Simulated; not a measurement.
# O6Sr2CuTe, a composed functional +U: a self-consistent calculation at fixed positions

Program: an electronic-structure code (development build), plane waves with its own PAW datasets. The cell is strained, with displaced atoms. It was generated, and needn't be a real material.

## Input

Lengths are in Å, energies in eV and positions fractional. Keys for the starting density, mixing and convergence are left out.

```yaml
crystal:
  lattice:
    - [-0.076942, 5.493589, 0.00354]
    - [5.61902, -0.076942, -0.029377]
    - [2.793938, 2.705564, -4.274895]
  atoms:
    - { symbol: O, position: [0.203176, 0.302715, 0.008855] }
    - { symbol: O, position: [0.267483, 0.770095, 0.022316] }
    - { symbol: O, position: [0.797707, 0.699262, 0.991139] }
    - { symbol: O, position: [0.751277, 0.230466, 0.958303] }
    - { symbol: O, position: [0.293803, 0.279145, 0.4005] }
    - { symbol: O, position: [0.74357, 0.709457, 0.582442] }
    - { symbol: Sr, position: [0.743856, 0.262435, 0.505609] }
    - { symbol: Sr, position: [0.231328, 0.7399, 0.491472] }
    - { symbol: Cu, position: [0.992233, 0.998669, 0.009094] }
    - { symbol: Te, position: [0.509267, 0.511449, 0.992912] }
kpoints:
  mp_grid: { grid: [4, 4, 4], shift: [0.5, 0.5, 0.0] }
magnetization:
  spin_polarized: true
scf:
  occupations: { method: methfessel_paxton, width: 0.1138 }
hamiltonian:
  pseudopotentials: { kind: paw }
  xc: { exchange: r2scan, correlation: pbesol }
  hubbard:
    projectors: atomic
    sites: [{ species: Cu, l: d, u: 7.59, j: 0.75 }]
basis:
  ecutwfc: 500
```

## Result

- Free energy: -24186.2794 eV per cell, -2418.6279 eV per atom (its zero depends on the PAW datasets)
- Energy extrapolated to zero smearing: -24186.2794 eV per cell
- Valence electrons: 91
- k-points at the start of the run: 32
- Spin: collinear
- Total spin moment of the cell: about -1.0 μB

Electrons near each atom are the smooth valence density's integral over a sphere (radii in Å: O 0.95, Sr 1.40, Cu 1.40, Te 1.40). The spheres may overlap, only waves up to 11 Å⁻¹ are summed, and the values aren't ionic charges. The spin moments are the program's own, from other spheres that don't overlap.

| Atom | Electrons | Spin moment, μB |
|---|---|---|
| O 1 | 5.77 | -0.05 |
| O 2 | 5.77 | -0.04 |
| O 3 | 5.84 | -0.04 |
| O 4 | 5.75 | -0.06 |
| O 5 | 5.92 | -0.01 |
| O 6 | 5.92 | -0.02 |
| Sr 7 | 8.00 | 0.00 |
| Sr 8 | 8.02 | 0.00 |
| Cu 9 | 18.66 | -0.74 |
| Te 10 | 15.83 | -0.01 |

Eigenvalues of the Hubbard occupation matrices (spin up; spin down):

- Cu 9 3d: 0.38 0.99 1.00 1.00 1.00; 0.99 0.99 1.00 1.00 1.00

Long-wave Fourier components of the smooth valence density, as its integral over the cell times exp(-iG·r), in electrons:

| h k l | d, Å | Re | Im |
|---|---|---|---|
| 0 1 1 | 4.713 | 1.77 | -0.61 |
| 0 1 0 | 4.668 | -0.90 | 0.88 |
| 1 0 0 | 4.619 | 6.09 | 1.75 |
| 1 0 1 | 4.614 | -1.07 | 0.23 |
| 0 0 1 | 4.262 | 27.1 | -0.37 |
| 1 -1 0 | 3.982 | 23.1 | -1.21 |
| 1 1 1 | 3.874 | 24.3 | -2.06 |
| 1 -1 -1 | 2.922 | 22.6 | 4.48 |
| 1 -1 1 | 2.898 | 23.3 | 1.84 |
| 1 1 2 | 2.876 | 23.6 | -0.02 |
| 1 1 0 | 2.857 | 22.9 | 0.52 |
| 0 2 1 | 2.809 | 25.1 | -0.78 |
| 2 0 1 | 2.746 | 23.0 | 0.33 |
| 0 1 2 | 2.546 | 11.2 | -0.08 |

This state isn't known to be the ground state.
